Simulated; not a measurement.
# CdTlSe2, a composed functional: a self-consistent calculation at fixed positions

Program: an electronic-structure code (development build), plane waves with its own PAW datasets. The cell is a known structure type with other elements put in, then strained and with its atoms displaced. It was generated, and needn't be a real material.

## Input

Lengths are in Å, energies in eV and positions fractional. Keys for the starting density, mixing and convergence are left out.

```yaml
crystal:
  lattice:
    - [1.922772, 3.33446, 0.003628]
    - [-1.933259, 3.340515, -0.020045]
    - [0.044228, -0.017708, 7.21564]
  atoms:
    - { symbol: Cd, position: [0.999158, 0.002794, 0.99503] }
    - { symbol: Tl, position: [0.991553, 0.002024, 0.510772] }
    - { symbol: Se, position: [0.343963, 0.305785, 0.253024] }
    - { symbol: Se, position: [0.678156, 0.66735, 0.756289] }
kpoints:
  mp_grid: { grid: [5, 5, 3], shift: [0.5, 0.5, 0.0] }
magnetization:
  spin_polarized: false
scf:
  occupations: { method: cold, width: 0.175 }
  lower_state_search: "off"
hamiltonian:
  pseudopotentials: { kind: paw }
  xc: { exchange: r2scan, correlation: pbe }
basis:
  ecutwfc: 500
```

## Result

- Free energy: -30681.5483 eV per cell, -7670.3871 eV per atom (its zero depends on the PAW datasets)
- Energy extrapolated to zero smearing: -30681.5495 eV per cell
- Valence electrons: 65
- k-points at the start of the run: 38
- Spin: not polarised

Electrons near each atom are the smooth valence density's integral over a sphere (radii in Å: Cd 1.40, Tl 1.40, Se 1.40). The spheres may overlap, only waves up to 11 Å⁻¹ are summed, and the values aren't ionic charges.

| Atom | Electrons |
|---|---|
| Cd 1 | 18.57 |
| Tl 2 | 11.24 |
| Se 3 | 15.06 |
| Se 4 | 15.13 |

Long-wave Fourier components of the smooth valence density, as its integral over the cell times exp(-iG·r), in electrons:

| h k l | d, Å | Re | Im |
|---|---|---|---|
| 0 0 1 | 7.215 | 7.33 | 1.30 |
| 0 0 2 | 3.608 | -1.32 | 1.26 |
| 0 1 0 | 3.343 | 12.3 | -1.16 |
| 1 1 0 | 3.337 | 8.58 | -0.08 |
| 1 0 0 | 3.334 | 10.4 | 1.29 |
| 0 1 -1 | 3.049 | 26.3 | 1.20 |
| 1 0 1 | 3.036 | -12.6 | 2.50 |
| 1 1 -1 | 3.035 | -11.5 | -2.15 |
| 1 1 1 | 3.023 | 24.3 | 0.20 |
| 0 1 1 | 3.018 | -13.4 | -0.36 |
| 1 0 -1 | 3.017 | 25.4 | -1.95 |
| 0 1 -2 | 2.468 | 25.2 | 0.90 |
| 1 0 2 | 2.459 | 25.9 | -0.82 |
| 1 1 -2 | 2.456 | 27.4 | 0.87 |

This state isn't known to be the ground state.
